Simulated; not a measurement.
# MoCl6Zr2, r2SCAN: a self-consistent calculation at fixed positions

Program: an electronic-structure code (development build), plane waves with its own PAW datasets. The cell is a known structure type with other elements put in, at an estimated volume. It was generated, and needn't be a real material.

## Input

Lengths are in Å, energies in eV and positions fractional. Keys for the starting density, mixing and convergence are left out.

```yaml
crystal:
  lattice:
    - [0.0, 4.67014061, 4.67014061]
    - [4.67014061, 0.0, 4.67014061]
    - [4.67014061, 4.67014061, 0.0]
  atoms:
    - { symbol: Mo, position: [0.0, 0.0, 0.0] }
    - { symbol: Cl, position: [0.765, 0.235, 0.235] }
    - { symbol: Cl, position: [0.235, 0.765, 0.235] }
    - { symbol: Cl, position: [0.235, 0.765, 0.765] }
    - { symbol: Cl, position: [0.765, 0.235, 0.765] }
    - { symbol: Cl, position: [0.235, 0.235, 0.765] }
    - { symbol: Cl, position: [0.765, 0.765, 0.235] }
    - { symbol: Zr, position: [0.25, 0.25, 0.25] }
    - { symbol: Zr, position: [0.75, 0.75, 0.75] }
kpoints:
  mp_grid: { grid: [4, 4, 4], shift: [0.0, 0.0, 0.0] }
magnetization:
  spin_polarized: false
scf:
  occupations: { method: gaussian, width: 0.014 }
  lower_state_search: "off"
hamiltonian:
  pseudopotentials: { kind: paw }
  xc: r2scan
basis:
  ecutwfc: 500
```

## Result

- Free energy: -19860.7640 eV per cell, -2206.7516 eV per atom (its zero depends on the PAW datasets)
- Energy extrapolated to zero smearing: -19860.7634 eV per cell
- Valence electrons: 80
- k-points at the start of the run: 8
- Spin: not polarised

Electrons near each atom are the smooth valence density's integral over a sphere (radii in Å: Mo 1.40, Cl 1.28, Zr 1.40). The spheres may overlap, only waves up to 11 Å⁻¹ are summed, and the values aren't ionic charges.

| Atom | Electrons |
|---|---|
| Mo 1 | 13.82 |
| Cl 2 | 6.40 |
| Cl 3 | 6.40 |
| Cl 4 | 6.40 |
| Cl 5 | 6.40 |
| Cl 6 | 6.40 |
| Cl 7 | 6.40 |
| Zr 8 | 9.66 |
| Zr 9 | 9.66 |

Long-wave Fourier components of the smooth valence density, as its integral over the cell times exp(-iG·r), in electrons:

| h k l | d, Å | Re | Im |
|---|---|---|---|
| 0 0 1 | 5.393 | 14.6 | 0.00 |
| 0 1 0 | 5.393 | 14.6 | 0.00 |
| 1 0 0 | 5.393 | 14.6 | 0.00 |
| 1 1 1 | 5.393 | 14.6 | 0.00 |
| 0 1 1 | 4.670 | 4.66 | 0.00 |
| 1 0 1 | 4.670 | 4.66 | 0.00 |
| 1 1 0 | 4.670 | 4.66 | 0.00 |
| 1 2 1 | 3.302 | 13.7 | 0.00 |
| 2 1 1 | 3.302 | 13.7 | 0.00 |
| 0 1 -1 | 3.302 | 13.7 | 0.00 |
| 1 0 -1 | 3.302 | 13.7 | 0.00 |
| 1 1 2 | 3.302 | 13.7 | 0.00 |
| 1 -1 0 | 3.302 | 13.7 | 0.00 |
| 0 1 2 | 2.816 | 6.73 | 0.00 |

This state isn't known to be the ground state.
